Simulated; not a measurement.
# F12Ag2Pd2, r2SCAN: a self-consistent calculation at fixed positions

Program: an electronic-structure code (development build), plane waves with its own PAW datasets. The cell is strained, with displaced atoms. It was generated, and needn't be a real material.

## Input

Lengths are in Å, energies in eV and positions fractional. Keys for the starting density, mixing and convergence are left out.

```yaml
crystal:
  lattice:
    - [2.404698, 4.432972, -0.020589]
    - [-5.075721, 0.037131, 0.135744]
    - [-2.540774, -1.187591, 9.806643]
  atoms:
    - { symbol: F, position: [0.374119, 0.960497, 0.133773] }
    - { symbol: F, position: [0.608947, 0.070054, 0.860389] }
    - { symbol: F, position: [0.028149, 0.487552, 0.357575] }
    - { symbol: F, position: [0.971605, 0.529321, 0.624186] }
    - { symbol: Ag, position: [0.496939, 0.484545, 0.498089] }
    - { symbol: F, position: [0.747158, 0.894077, 0.351464] }
    - { symbol: F, position: [0.235625, 0.13221, 0.627554] }
    - { symbol: Ag, position: [0.018053, 0.999294, 0.010584] }
    - { symbol: F, position: [0.416422, 0.173256, 0.364425] }
    - { symbol: F, position: [0.574683, 0.824855, 0.642783] }
    - { symbol: F, position: [0.004886, 0.261118, 0.145617] }
    - { symbol: F, position: [0.015399, 0.750293, 0.867526] }
    - { symbol: F, position: [0.640582, 0.529676, 0.147694] }
    - { symbol: F, position: [0.341055, 0.450704, 0.860377] }
    - { symbol: Pd, position: [0.683786, 0.202049, 0.262088] }
    - { symbol: Pd, position: [0.301655, 0.796864, 0.751804] }
kpoints:
  mp_grid: { grid: [4, 4, 2], shift: [0.0, 0.5, 0.0] }
magnetization:
  spin_polarized: false
scf:
  occupations: { method: fermi_dirac }
  lower_state_search: "off"
hamiltonian:
  pseudopotentials: { kind: paw }
  xc: r2scan
basis:
  ecutwfc: 500
```

## Result

- Free energy: -38882.2850 eV per cell, -2430.1428 eV per atom (its zero depends on the PAW datasets)
- Energy extrapolated to zero smearing: -38882.1330 eV per cell
- Valence electrons: 158
- k-points at the start of the run: 16
- Spin: not polarised

Electrons near each atom are the smooth valence density's integral over a sphere (radii in Å: F 0.96, Ag 1.40, Pd 1.40). The spheres may overlap, only waves up to 11 Å⁻¹ are summed, and the values aren't ionic charges.

| Atom | Electrons |
|---|---|
| F 1 | 6.72 |
| F 2 | 6.67 |
| F 3 | 6.67 |
| F 4 | 6.63 |
| Ag 5 | 17.83 |
| F 6 | 6.85 |
| F 7 | 6.72 |
| Ag 8 | 17.80 |
| F 9 | 6.75 |
| F 10 | 6.69 |
| F 11 | 6.64 |
| F 12 | 6.68 |
| F 13 | 6.74 |
| F 14 | 6.69 |
| Pd 15 | 18.68 |
| Pd 16 | 17.94 |

Long-wave Fourier components of the smooth valence density, as the integral over the cell of the density times exp(-iG·r), in electrons:

| h k l | d, Å | Re | Im |
|---|---|---|---|
| 0 0 1 | 9.747 | -1.67 | -2.65 |
| 0 0 2 | 4.873 | -10.4 | 0.66 |
| 1 0 0 | 4.422 | -12.5 | -4.47 |
| 0 1 0 | 4.395 | 9.76 | -3.30 |
| 0 1 1 | 4.336 | -5.30 | 1.75 |
| 1 -1 -1 | 4.296 | 3.39 | 0.00 |
| 1 0 -1 | 4.210 | -4.44 | -2.95 |
| 1 -1 0 | 4.151 | -3.06 | -5.20 |
| 1 0 1 | 3.865 | 54.4 | -3.17 |
| 1 -1 -2 | 3.743 | 53.6 | 1.32 |
| 0 1 -1 | 3.742 | 58.4 | 2.95 |
| 0 1 2 | 3.636 | -6.75 | -2.35 |
| 1 0 -2 | 3.477 | 13.9 | 0.21 |
| 1 -1 1 | 3.472 | -1.46 | -2.63 |

This state isn't known to be the ground state.
